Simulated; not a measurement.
# As2Mn2Rb2, PBE: a self-consistent calculation at fixed positions

Program: an electronic-structure code (development build), plane waves with its own PAW datasets. The cell is strained, with displaced atoms. It was generated, and needn't be a real material.

## Input

Lengths are in Å, energies in eV and positions fractional. Keys for the starting density, mixing and convergence are left out.

```yaml
crystal:
  lattice:
    - [4.459472, -0.036307, -0.016098]
    - [-0.036307, 4.490992, 0.008473]
    - [-0.029504, 0.015528, 8.091016]
  atoms:
    - { symbol: As, position: [0.998246, 0.518234, 0.192777] }
    - { symbol: As, position: [0.482195, 0.028226, 0.799019] }
    - { symbol: Mn, position: [0.009938, 0.003578, 0.010244] }
    - { symbol: Mn, position: [0.502117, 0.498056, 0.999007] }
    - { symbol: Rb, position: [0.004869, 0.498603, 0.641452] }
    - { symbol: Rb, position: [0.528349, 0.97876, 0.35361] }
kpoints:
  mp_grid: { grid: [4, 4, 3], shift: [0.5, 0.5, 0.5] }
magnetization:
  spin_polarized: false
scf:
  occupations: { method: fermi_dirac }
  lower_state_search: "off"
hamiltonian:
  pseudopotentials: { kind: paw }
  xc: pbe
basis:
  ecutwfc: 420
```

## Result

- Free energy: -24042.5978 eV per cell, -4007.0996 eV per atom (its zero depends on the PAW datasets)
- Energy extrapolated to zero smearing: -24042.4185 eV per cell
- Valence electrons: 78
- k-points at the start of the run: 24
- Spin: not polarised

Electrons near each atom are the smooth valence density's integral over a sphere (radii in Å: As 1.40, Mn 1.40, Rb 1.40). The spheres may overlap, only waves up to 11 Å⁻¹ are summed, and the values aren't ionic charges.

| Atom | Electrons |
|---|---|
| As 1 | 13.99 |
| As 2 | 13.93 |
| Mn 3 | 14.03 |
| Mn 4 | 14.03 |
| Rb 5 | 7.49 |
| Rb 6 | 7.50 |

Long-wave Fourier components of the smooth valence density, as its integral over the cell times exp(-iG·r), in electrons:

| h k l | d, Å | Re | Im |
|---|---|---|---|
| 0 0 1 | 8.091 | 28.0 | -0.73 |
| 0 1 0 | 4.490 | -0.17 | -0.45 |
| 1 0 0 | 4.459 | 0.14 | -0.98 |
| 0 0 2 | 4.045 | 2.48 | -2.44 |
| 0 1 1 | 3.933 | 3.37 | 11.5 |
| 0 1 -1 | 3.920 | -4.28 | -13.4 |
| 1 0 -1 | 3.917 | -1.86 | 12.9 |
| 1 0 1 | 3.893 | 2.57 | -15.7 |
| 1 -1 0 | 3.190 | -7.77 | -3.49 |
| 1 1 0 | 3.139 | -8.27 | 1.14 |
| 0 1 2 | 3.011 | 0.30 | 18.9 |
| 1 0 -2 | 3.007 | 0.91 | 21.9 |
| 0 1 -2 | 3.000 | -2.06 | -18.7 |
| 1 0 2 | 2.985 | 0.51 | -21.5 |

This state isn't known to be the ground state.
